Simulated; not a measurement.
# BaGaHSn, r2SCANh: a self-consistent calculation at fixed positions

Program: an electronic-structure code (development build), plane waves with its own PAW datasets. The cell is strained, with displaced atoms. It was generated, and needn't be a real material.

## Input

Lengths are in Å, energies in eV and positions fractional. Keys for the starting density, mixing and convergence are left out.

```yaml
crystal:
  lattice:
    - [4.527924, -0.02537, 0.106391]
    - [-2.285933, 4.134471, -0.067466]
    - [0.123637, -0.019149, 5.362162]
  atoms:
    - { symbol: Ba, position: [0.003117, 0.005884, 0.97732] }
    - { symbol: Ga, position: [0.672786, 0.32371, 0.557836] }
    - { symbol: H, position: [0.648425, 0.332839, 0.846604] }
    - { symbol: Sn, position: [0.355001, 0.691542, 0.443602] }
kpoints:
  mp_grid: { grid: [3, 3, 2], shift: [0, 0, 0] }
magnetization:
  spin_polarized: false
scf:
  occupations: { method: gaussian, width: 0.1653 }
hamiltonian:
  pseudopotentials: { kind: paw }
  xc: r2scanh
basis:
  ecutwfc: 500
```

## Result

The hybrid ran on the mesh above. Its free energy and density were then corrected to a 5×5×4 mesh, by adding the change that an r2SCAN run showed between the two meshes.

- Free energy: -15811.1543 eV per cell, -3952.7886 eV per atom (its zero depends on the PAW datasets)
- Valence electrons: 38
- k-points at the start of the run: 10
- Spin: not polarised

Electrons near each atom are the smooth valence density's integral over a sphere (radii in Å: Ba 1.40, Ga 1.40, H 0.66, Sn 1.40). The spheres may overlap, only waves up to 11 Å⁻¹ are summed, and the values aren't ionic charges.

| Atom | Electrons |
|---|---|
| Ba 1 | 7.33 |
| Ga 2 | 12.18 |
| H 3 | 0.72 |
| Sn 4 | 12.33 |

Long-wave Fourier components of the smooth valence density, as the integral over the cell of the density times exp(-iG·r), in electrons:

| h k l | d, Å | Re | Im |
|---|---|---|---|
| 0 0 1 | 5.358 | -14.3 | 1.71 |
| 0 1 0 | 4.122 | -3.58 | -0.67 |
| 1 -1 0 | 3.984 | -6.51 | -0.42 |
| 1 0 0 | 3.948 | -6.47 | 1.75 |
| 0 1 -1 | 3.277 | 4.13 | -0.11 |
| 1 -1 1 | 3.267 | 19.1 | -0.22 |
| 0 1 1 | 3.256 | 17.0 | -0.38 |
| 1 0 1 | 3.237 | 6.78 | -0.63 |
| 1 -1 -1 | 3.131 | 6.81 | 0.07 |
| 1 0 -1 | 3.123 | 18.0 | -1.61 |
| 0 0 2 | 2.679 | 14.2 | 0.46 |
| 1 -2 0 | 2.360 | 16.5 | 0.04 |
| 1 1 0 | 2.337 | 16.2 | -1.69 |
| 1 -1 2 | 2.270 | -10.9 | 0.70 |

This state isn't known to be the ground state.
